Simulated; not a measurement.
# C7SiH12, r2SCAN: a self-consistent calculation at fixed positions

Program: an electronic-structure code (development build), plane waves with its own PAW datasets. The system is an isolated atom, molecule or cluster in a periodic box.

## Input

Lengths are in Å, energies in eV and positions fractional. Keys for the starting density, mixing and convergence are left out.

```yaml
crystal:
  lattice:
    - [14.73456, 0.0, 0.0]
    - [0.0, 13.304624, 0.0]
    - [0.0, 0.0, 15.971266]
  atoms:
    - { symbol: C, position: [0.474230106, 0.506221495, 0.480256793] }
    - { symbol: C, position: [0.437116237, 0.416092801, 0.513276763] }
    - { symbol: C, position: [0.465077156, 0.394259685, 0.609392477] }
    - { symbol: C, position: [0.331868749, 0.425716225, 0.515129426] }
    - { symbol: C, position: [0.437101192, 0.609392012, 0.509327311] }
    - { symbol: C, position: [0.542548378, 0.497755778, 0.430081797] }
    - { symbol: C, position: [0.455380313, 0.468725621, 0.666202414] }
    - { symbol: Si, position: [0.628841623, 0.483548684, 0.356303907] }
    - { symbol: H, position: [0.452637396, 0.348256515, 0.477421365] }
    - { symbol: H, position: [0.502373531, 0.332248626, 0.625410603] }
    - { symbol: H, position: [0.316610974, 0.479116928, 0.563028676] }
    - { symbol: H, position: [0.314080203, 0.447944308, 0.463141606] }
    - { symbol: H, position: [0.300005084, 0.350209666, 0.540047171] }
    - { symbol: H, position: [0.466772329, 0.667751374, 0.459400493] }
    - { symbol: H, position: [0.387399843, 0.614801084, 0.514626767] }
    - { symbol: H, position: [0.48668728, 0.62708893, 0.5649199] }
    - { symbol: H, position: [0.418932768, 0.54314553, 0.650495536] }
    - { symbol: H, position: [0.483346504, 0.453092648, 0.723225265] }
    - { symbol: H, position: [0.699994916, 0.414307742, 0.369305146] }
    - { symbol: H, position: [0.620446761, 0.54756464, 0.276774735] }
kpoints:
  mp_grid: { grid: [1, 1, 1], shift: [0.0, 0.0, 0.0] }
magnetization:
  spin_polarized: false
scf:
  occupations: { method: fermi_dirac }
  lower_state_search: "off"
hamiltonian:
  pseudopotentials: { kind: paw }
  xc: r2scan
basis:
  ecutwfc: 500
```

## Result

- Free energy: -2582.9333 eV per cell, -129.1467 eV per atom (its zero depends on the PAW datasets)
- Energy extrapolated to zero smearing: -2582.9332 eV per cell
- Valence electrons: 44
- k-points at the start of the run: 1
- Spin: not polarised

Electrons near each atom are the smooth valence density's integral over a sphere (radii in Å: C 1.06, Si 1.40, H 0.66). The spheres may overlap, only waves up to 11 Å⁻¹ are summed, and the values aren't ionic charges.

| Atom | Electrons |
|---|---|
| C 1 | 4.83 |
| C 2 | 4.70 |
| C 3 | 4.53 |
| C 4 | 4.75 |
| C 5 | 4.81 |
| C 6 | 4.31 |
| C 7 | 4.56 |
| Si 8 | 4.00 |
| H 9 | 0.89 |
| H 10 | 0.96 |
| H 11 | 0.92 |
| H 12 | 1.13 |
| H 13 | 0.78 |
| H 14 | 0.76 |
| H 15 | 1.47 |
| H 16 | 0.78 |
| H 17 | 0.80 |
| H 18 | 0.96 |
| H 19 | 0.75 |
| H 20 | 0.68 |

Long-wave Fourier components of the smooth valence density, as its integral over the cell times exp(-iG·r), in electrons:

| h k l | d, Å | Re | Im |
|---|---|---|---|
| 0 0 1 | 15.971 | -35.5 | 2.89 |
| 1 0 0 | 14.735 | -35.5 | -8.08 |
| 0 1 0 | 13.305 | -37.3 | -5.61 |
| 1 0 1 | 10.830 | 35.0 | 4.95 |
| 1 0 -1 | 10.830 | 21.9 | 12.5 |
| 0 1 1 | 10.222 | 32.3 | 2.24 |
| 0 1 -1 | 10.222 | 27.2 | 6.12 |
| 1 1 0 | 9.875 | 27.9 | 9.77 |
| 1 -1 0 | 9.875 | 32.2 | 2.68 |
| 1 1 1 | 8.399 | -30.3 | -7.42 |
| 1 1 -1 | 8.399 | -13.5 | -11.0 |
| 1 -1 1 | 8.399 | -29.1 | -0.71 |
| 1 -1 -1 | 8.399 | -22.4 | -8.44 |
| 0 0 2 | 7.986 | 18.5 | -3.27 |

This state isn't known to be the ground state.
